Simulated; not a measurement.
# LuLi3, BLYP: a self-consistent calculation at fixed positions

Program: an electronic-structure code (development build), plane waves with its own PAW datasets. The cell is a crystal's, with a point defect. It was generated, and needn't be a real material.

## Input

Lengths are in Å, energies in eV and positions fractional. Keys for the starting density, mixing and convergence are left out.

```yaml
crystal:
  lattice:
    - [3.923256, 0.03722, -0.022679]
    - [0.03722, 3.872775, 0.055961]
    - [-0.022679, 0.055961, 3.807497]
  atoms:
    - { symbol: Lu, position: [0.965909, 0.449161, 0.464299] }
    - { symbol: Li, position: [0.480561, 0.973445, 0.484598] }
    - { symbol: Li, position: [0.498752, 0.508553, 0.017842] }
    - { symbol: Li, position: [0.943162, 0.044813, 0.006518] }
kpoints:
  mp_grid: { grid: [5, 5, 5], shift: [0.5, 0.5, 0.5] }
magnetization:
  spin_polarized: false
scf:
  occupations: { method: cold, width: 0.0967 }
  lower_state_search: "off"
hamiltonian:
  pseudopotentials: { kind: paw }
  xc: blyp
basis:
  ecutwfc: 420
```

## Result

- Free energy: -15367.6981 eV per cell, -3841.9245 eV per atom (its zero depends on the PAW datasets)
- Energy extrapolated to zero smearing: -15367.6992 eV per cell
- Valence electrons: 34
- k-points at the start of the run: 63
- Spin: not polarised

Electrons near each atom are the smooth valence density's integral over a sphere (radii in Å: Lu 1.40, Li 1.40). The spheres may overlap, only waves up to 11 Å⁻¹ are summed, and the values aren't ionic charges.

| Atom | Electrons |
|---|---|
| Lu 1 | 23.12 |
| Li 2 | 3.04 |
| Li 3 | 3.08 |
| Li 4 | 3.15 |

Long-wave Fourier components of the smooth valence density, as its integral over the cell times exp(-iG·r), in electrons:

| h k l | d, Å | Re | Im |
|---|---|---|---|
| 1 0 0 | 3.922 | 16.9 | 4.69 |
| 0 1 0 | 3.871 | -16.5 | -6.26 |
| 0 0 1 | 3.806 | -16.8 | -4.86 |
| 1 1 0 | 2.782 | -12.2 | -8.72 |
| 0 1 1 | 2.755 | 12.1 | 7.64 |
| 1 0 -1 | 2.748 | -14.6 | 0.68 |
| 1 -1 0 | 2.729 | -14.7 | 2.87 |
| 1 0 1 | 2.715 | -13.0 | -5.71 |
| 0 1 -1 | 2.675 | 14.1 | 0.90 |
| 1 1 1 | 2.260 | 14.7 | 9.99 |
| 1 -1 -1 | 2.249 | 17.4 | -3.54 |
| 1 1 -1 | 2.233 | 17.7 | 4.78 |
| 1 -1 1 | 2.188 | 17.8 | 2.44 |
| 2 0 0 | 1.961 | 15.4 | 6.56 |

This state isn't known to be the ground state.
